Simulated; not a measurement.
# Rb2MnIn2O6, a composed functional: a self-consistent calculation at fixed positions

Program: an electronic-structure code (development build), plane waves with its own PAW datasets. The cell is a known structure type with other elements put in, then strained and with its atoms displaced. It was generated, and needn't be a real material.

## Input

Lengths are in Å, energies in eV and positions fractional. Keys for the starting density, mixing and convergence are left out.

```yaml
crystal:
  lattice:
    - [2.948567, 5.085907, -0.017403]
    - [-2.943234, 5.082828, -0.027929]
    - [0.009887, -3.418581, 6.611527]
  atoms:
    - { symbol: Rb, position: [0.1895, 0.192771, 0.579531] }
    - { symbol: Rb, position: [0.806198, 0.810465, 0.419897] }
    - { symbol: Mn, position: [0.999409, 0.986997, 0.998348] }
    - { symbol: In, position: [0.62368, 0.618894, 0.882172] }
    - { symbol: In, position: [0.369394, 0.369312, 0.116957] }
    - { symbol: O, position: [0.745584, 0.278771, 0.776607] }
    - { symbol: O, position: [0.754719, 0.747349, 0.768824] }
    - { symbol: O, position: [0.277671, 0.749675, 0.773239] }
    - { symbol: O, position: [0.253367, 0.727374, 0.231855] }
    - { symbol: O, position: [0.73197, 0.253294, 0.225533] }
    - { symbol: O, position: [0.258661, 0.246952, 0.232642] }
kpoints:
  mp_grid: { grid: [4, 4, 3], shift: [0.0, 0.0, 0.0] }
magnetization:
  spin_polarized: false
scf:
  occupations: { method: cold, width: 0.1561 }
  lower_state_search: "off"
hamiltonian:
  pseudopotentials: { kind: paw }
  xc: { exchange: slater, correlation: none }
basis:
  ecutwfc: 420
```

## Result

- Free energy: -23827.5798 eV per cell, -2166.1436 eV per atom (its zero depends on the PAW datasets)
- Energy extrapolated to zero smearing: -23827.5502 eV per cell
- Valence electrons: 95
- k-points at the start of the run: 26
- Spin: not polarised

Electrons near each atom are the smooth valence density's integral over a sphere (radii in Å: Rb 1.40, Mn 1.40, In 1.40, O 0.95). The spheres may overlap, only waves up to 11 Å⁻¹ are summed, and the values aren't ionic charges.

| Atom | Electrons |
|---|---|
| Rb 1 | 7.42 |
| Rb 2 | 7.42 |
| Mn 3 | 13.77 |
| In 4 | 13.24 |
| In 5 | 13.00 |
| O 6 | 5.68 |
| O 7 | 5.53 |
| O 8 | 5.64 |
| O 9 | 5.59 |
| O 10 | 5.57 |
| O 11 | 5.61 |

Long-wave Fourier components of the smooth valence density, as its integral over the cell times exp(-iG·r), in electrons:

| h k l | d, Å | Re | Im |
|---|---|---|---|
| 0 0 1 | 6.596 | 21.8 | 0.11 |
| 1 0 0 | 4.937 | 1.22 | -0.15 |
| 1 1 -1 | 4.935 | 1.96 | 0.17 |
| 0 1 0 | 4.926 | 1.12 | 0.47 |
| 0 1 -1 | 4.544 | 12.5 | 0.97 |
| 1 0 -1 | 4.536 | 12.9 | 0.08 |
| 1 1 0 | 4.506 | 13.5 | 0.67 |
| 1 1 -2 | 3.561 | -14.0 | -0.22 |
| 1 0 1 | 3.549 | -14.6 | 0.21 |
| 0 1 1 | 3.536 | -14.6 | -0.16 |
| 0 0 2 | 3.298 | -10.2 | 0.74 |
| 0 1 -2 | 3.137 | 32.6 | 0.82 |
| 1 0 -2 | 3.129 | 32.4 | 0.22 |
| 1 1 1 | 3.110 | 33.1 | 1.54 |

This state isn't known to be the ground state.
